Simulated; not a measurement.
# MnF3, r2SCAN: a self-consistent calculation at fixed positions

Program: an electronic-structure code (development build), plane waves with its own PAW datasets. The system is an isolated atom, molecule or cluster in a periodic box.

## Input

Lengths are in Å, energies in eV and positions fractional. Keys for the starting density, mixing and convergence are left out.

```yaml
crystal:
  lattice:
    - [10.19982, 0.0, 0.0]
    - [0.0, 10.797169, 0.0]
    - [0.0, 0.0, 9.526728]
  atoms:
    - { symbol: Mn, position: [0.501234052, 0.489576289, 0.567422496] }
    - { symbol: F, position: [0.38050413, 0.51635833, 0.407387887] }
    - { symbol: F, position: [0.599029188, 0.640547101, 0.592612113] }
    - { symbol: F, position: [0.61949587, 0.359452899, 0.499786028] }
kpoints:
  mp_grid: { grid: [1, 1, 1], shift: [0.0, 0.0, 0.0] }
magnetization:
  spin_polarized: false
scf:
  occupations: { method: fermi_dirac }
  lower_state_search: "off"
hamiltonian:
  pseudopotentials: { kind: paw }
  xc: r2scan
basis:
  ecutwfc: 500
```

## Result

- Free energy: -6327.9053 eV per cell, -1581.9763 eV per atom (its zero depends on the PAW datasets)
- Energy extrapolated to zero smearing: -6327.7274 eV per cell
- Valence electrons: 36
- k-points at the start of the run: 1
- Spin: not polarised

Electrons near each atom are the smooth valence density's integral over a sphere (radii in Å: Mn 1.40, F 0.96). The spheres may overlap, only waves up to 11 Å⁻¹ are summed, and the values aren't ionic charges.

| Atom | Electrons |
|---|---|
| Mn 1 | 14.11 |
| F 2 | 6.59 |
| F 3 | 6.60 |
| F 4 | 6.59 |

Long-wave Fourier components of the smooth valence density, as its integral over the cell times exp(-iG·r), in electrons:

| h k l | d, Å | Re | Im |
|---|---|---|---|
| 0 1 0 | 10.797 | -29.8 | -0.14 |
| 1 0 0 | 10.200 | -29.8 | 4.30 |
| 0 0 1 | 9.527 | -31.3 | 5.47 |
| 1 1 0 | 7.415 | 26.1 | -1.12 |
| 1 -1 0 | 7.415 | 24.0 | -0.90 |
| 0 1 1 | 7.144 | 23.6 | -2.88 |
| 0 1 -1 | 7.144 | 28.1 | 5.01 |
| 1 0 1 | 6.962 | 21.1 | -9.86 |
| 1 0 -1 | 6.962 | 30.8 | 1.37 |
| 1 1 1 | 5.851 | -17.5 | 3.14 |
| 1 1 -1 | 5.851 | -28.9 | -1.77 |
| 1 -1 1 | 5.851 | -18.1 | 8.20 |
| 1 -1 -1 | 5.851 | -22.6 | -4.40 |
| 0 2 0 | 5.399 | 16.4 | 0.25 |

A later search on this cell and these settings reached a state 13 meV per atom lower, so the state above isn't the ground state.
